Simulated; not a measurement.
# LiCd, r2SCAN: a self-consistent calculation at fixed positions

Program: an electronic-structure code (development build), plane waves with its own PAW datasets. The cell is a known structure type with other elements put in, at an estimated volume. It was generated, and needn't be a real material.

## Input

Lengths are in Å, energies in eV and positions fractional. Keys for the starting density, mixing and convergence are left out.

```yaml
crystal:
  lattice:
    - [0.0, 2.61851, 2.61851]
    - [2.61851, 0.0, 2.61851]
    - [2.61851, 2.61851, 0.0]
  atoms:
    - { symbol: Li, position: [0.0, 0.0, 0.0] }
    - { symbol: Cd, position: [0.5, 0.5, 0.5] }
kpoints:
  mp_grid: { grid: [6, 6, 6], shift: [0.0, 0.0, 0.0] }
magnetization:
  spin_polarized: false
scf:
  occupations: { method: gaussian, width: 0.0562 }
  lower_state_search: "off"
hamiltonian:
  pseudopotentials: { kind: paw }
  xc: r2scan
basis:
  ecutwfc: 500
```

## Result

- Free energy: -8473.1357 eV per cell, -4236.5678 eV per atom (its zero depends on the PAW datasets)
- Energy extrapolated to zero smearing: -8473.1344 eV per cell
- Valence electrons: 23
- k-points at the start of the run: 16
- Spin: not polarised

Electrons near each atom are the smooth valence density's integral over a sphere (radii in Å: Li 1.40, Cd 1.40). The spheres may overlap, only waves up to 11 Å⁻¹ are summed, and the values aren't ionic charges.

| Atom | Electrons |
|---|---|
| Li 1 | 2.94 |
| Cd 2 | 18.77 |

Long-wave Fourier components of the smooth valence density, as its integral over the cell times exp(-iG·r), in electrons:

| h k l | d, Å | Re | Im |
|---|---|---|---|
| 0 0 1 | 3.024 | -11.7 | 0.00 |
| 0 1 0 | 3.024 | -11.7 | 0.00 |
| 1 0 0 | 3.024 | -11.7 | 0.00 |
| 1 1 1 | 3.024 | -11.7 | 0.00 |
| 0 1 1 | 2.619 | 13.8 | 0.00 |
| 1 0 1 | 2.619 | 13.8 | 0.00 |
| 1 1 0 | 2.619 | 13.8 | 0.00 |
| 0 1 -1 | 1.852 | 9.78 | 0.00 |
| 1 0 -1 | 1.852 | 9.78 | 0.00 |
| 1 1 2 | 1.852 | 9.78 | 0.00 |
| 1 2 1 | 1.852 | 9.78 | 0.00 |
| 1 -1 0 | 1.852 | 9.78 | 0.00 |
| 2 1 1 | 1.852 | 9.78 | 0.00 |
| 0 1 2 | 1.579 | -5.18 | 0.00 |

This state isn't known to be the ground state.
